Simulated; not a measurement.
# Ir4Lu4Si4, r2SCAN: a self-consistent calculation at fixed positions

Program: an electronic-structure code (development build), plane waves with its own PAW datasets. The cell is a known structure type with other elements put in, at an estimated volume. It was generated, and needn't be a real material.

## Input

Lengths are in Å, energies in eV and positions fractional. Keys for the starting density, mixing and convergence are left out.

```yaml
crystal:
  lattice:
    - [6.688702, 0.0, 0.0]
    - [0.0, 4.206344, 0.0]
    - [0.0, 0.0, 7.552697]
  atoms:
    - { symbol: Ir, position: [0.338, 0.25, 0.43821] }
    - { symbol: Ir, position: [0.162, 0.75, 0.93821] }
    - { symbol: Ir, position: [0.838, 0.25, 0.06179] }
    - { symbol: Ir, position: [0.662, 0.75, 0.56179] }
    - { symbol: Lu, position: [0.9902, 0.25, 0.6899] }
    - { symbol: Lu, position: [0.5098, 0.75, 0.1899] }
    - { symbol: Lu, position: [0.4902, 0.25, 0.8101] }
    - { symbol: Lu, position: [0.0098, 0.75, 0.3101] }
    - { symbol: Si, position: [0.2118, 0.25, 0.1152] }
    - { symbol: Si, position: [0.2882, 0.75, 0.6152] }
    - { symbol: Si, position: [0.7118, 0.25, 0.3848] }
    - { symbol: Si, position: [0.7882, 0.75, 0.8848] }
kpoints:
  mp_grid: { grid: [3, 4, 3], shift: [0.5, 0.0, 0.0] }
magnetization:
  spin_polarized: false
scf:
  occupations: { method: fermi_dirac }
  lower_state_search: "off"
hamiltonian:
  pseudopotentials: { kind: paw }
  xc: r2scan
basis:
  ecutwfc: 500
```

## Result

- Free energy: -109339.9886 eV per cell, -9111.6657 eV per atom (its zero depends on the PAW datasets)
- Energy extrapolated to zero smearing: -109339.9344 eV per cell
- Valence electrons: 184
- k-points at the start of the run: 12
- Spin: not polarised

Electrons near each atom are the smooth valence density's integral over a sphere (radii in Å: Ir 1.40, Lu 1.40, Si 1.40). The spheres may overlap, only waves up to 11 Å⁻¹ are summed, and the values aren't ionic charges.

| Atom | Electrons |
|---|---|
| Ir 1 | 16.11 |
| Ir 2 | 16.11 |
| Ir 3 | 16.11 |
| Ir 4 | 16.11 |
| Lu 5 | 22.94 |
| Lu 6 | 22.94 |
| Lu 7 | 22.94 |
| Lu 8 | 22.94 |
| Si 9 | 3.65 |
| Si 10 | 3.65 |
| Si 11 | 3.65 |
| Si 12 | 3.65 |

Long-wave Fourier components of the smooth valence density, as its integral over the cell times exp(-iG·r), in electrons:

| h k l | d, Å | Re | Im |
|---|---|---|---|
| 1 0 1 | 5.007 | -2.54 | 0.00 |
| 1 0 -1 | 5.007 | -2.54 | 0.00 |
| 0 0 2 | 3.776 | -21.1 | 0.00 |
| 0 1 1 | 3.675 | 48.4 | 0.00 |
| 0 1 -1 | 3.675 | -48.4 | 0.00 |
| 2 0 0 | 3.344 | 47.4 | 0.00 |
| 1 0 2 | 3.288 | 23.8 | 0.00 |
| 1 0 -2 | 3.288 | -23.8 | 0.00 |
| 1 1 1 | 3.221 | 28.4 | 0.00 |
| 1 1 -1 | 3.221 | 28.4 | 0.00 |
| 1 -1 1 | 3.221 | -28.4 | 0.00 |
| 1 -1 -1 | 3.221 | -28.4 | 0.00 |
| 2 0 1 | 3.058 | 4.40 | 0.00 |
| 2 0 -1 | 3.058 | -4.40 | 0.00 |

This state isn't known to be the ground state.
